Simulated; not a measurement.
# C4La2B3, r2SCAN: a self-consistent calculation at fixed positions

Program: an electronic-structure code (development build), plane waves with its own PAW datasets. The cell is a crystal's, with a point defect. It was generated, and needn't be a real material.

## Input

Lengths are in Å, energies in eV and positions fractional. Keys for the starting density, mixing and convergence are left out.

```yaml
crystal:
  lattice:
    - [3.754489, 0.011806, 0.002306]
    - [0.011806, 3.766986, -0.003894]
    - [0.00478, -0.008073, 7.838479]
  atoms:
    - { symbol: C, position: [0.181856, 0.507005, 0.262342] }
    - { symbol: C, position: [0.508593, 0.756629, 0.747338] }
    - { symbol: C, position: [0.839965, 0.494543, 0.238317] }
    - { symbol: C, position: [0.513681, 0.146883, 0.750425] }
    - { symbol: La, position: [0.996014, 0.001988, 0.005684] }
    - { symbol: La, position: [0.983997, 0.983636, 0.486447] }
    - { symbol: B, position: [0.491781, 0.247499, 0.240036] }
    - { symbol: B, position: [0.205248, 0.510104, 0.761875] }
    - { symbol: B, position: [0.496982, 0.765457, 0.250437] }
kpoints:
  mp_grid: { grid: [5, 5, 3], shift: [0.0, 0.0, 0.5] }
magnetization:
  spin_polarized: false
scf:
  occupations: { method: fermi_dirac, width: 0.0144 }
  lower_state_search: "off"
hamiltonian:
  pseudopotentials: { kind: paw }
  xc: r2scan
total_charge: -1
basis:
  ecutwfc: 500
```

## Result

- Free energy: -13992.2298 eV per cell, -1554.6922 eV per atom (its zero depends on the PAW datasets)
- Energy extrapolated to zero smearing: -13992.2288 eV per cell
- Valence electrons: 48
- k-points at the start of the run: 38
- Spin: not polarised

Electrons near each atom are the smooth valence density's integral over a sphere (radii in Å: C 1.06, La 1.40, B 1.15). The spheres may overlap, only waves up to 11 Å⁻¹ are summed, and the values aren't ionic charges.

| Atom | Electrons |
|---|---|
| C 1 | 4.89 |
| C 2 | 4.21 |
| C 3 | 4.74 |
| C 4 | 4.01 |
| La 5 | 8.45 |
| La 6 | 8.43 |
| B 7 | 3.74 |
| B 8 | 3.27 |
| B 9 | 3.69 |

Long-wave Fourier components of the smooth valence density, as its integral over the cell times exp(-iG·r), in electrons:

| h k l | d, Å | Re | Im |
|---|---|---|---|
| 0 0 1 | 7.838 | 0.34 | -3.71 |
| 0 0 2 | 3.919 | -5.92 | 0.61 |
| 0 1 0 | 3.767 | 5.66 | 1.17 |
| 1 0 0 | 3.754 | 4.85 | -1.00 |
| 0 1 -1 | 3.398 | 0.43 | -5.17 |
| 0 1 1 | 3.393 | -0.62 | 3.66 |
| 1 0 1 | 3.388 | 0.99 | -4.61 |
| 1 0 -1 | 3.384 | -0.86 | 4.38 |
| 0 1 -2 | 2.719 | 10.7 | -0.32 |
| 0 1 2 | 2.713 | 10.3 | -0.11 |
| 1 0 2 | 2.713 | 11.6 | 1.92 |
| 1 0 -2 | 2.709 | 10.1 | 0.79 |
| 1 1 0 | 2.668 | 2.66 | 1.66 |
| 1 -1 0 | 2.651 | 2.13 | 1.83 |

This state isn't known to be the ground state.
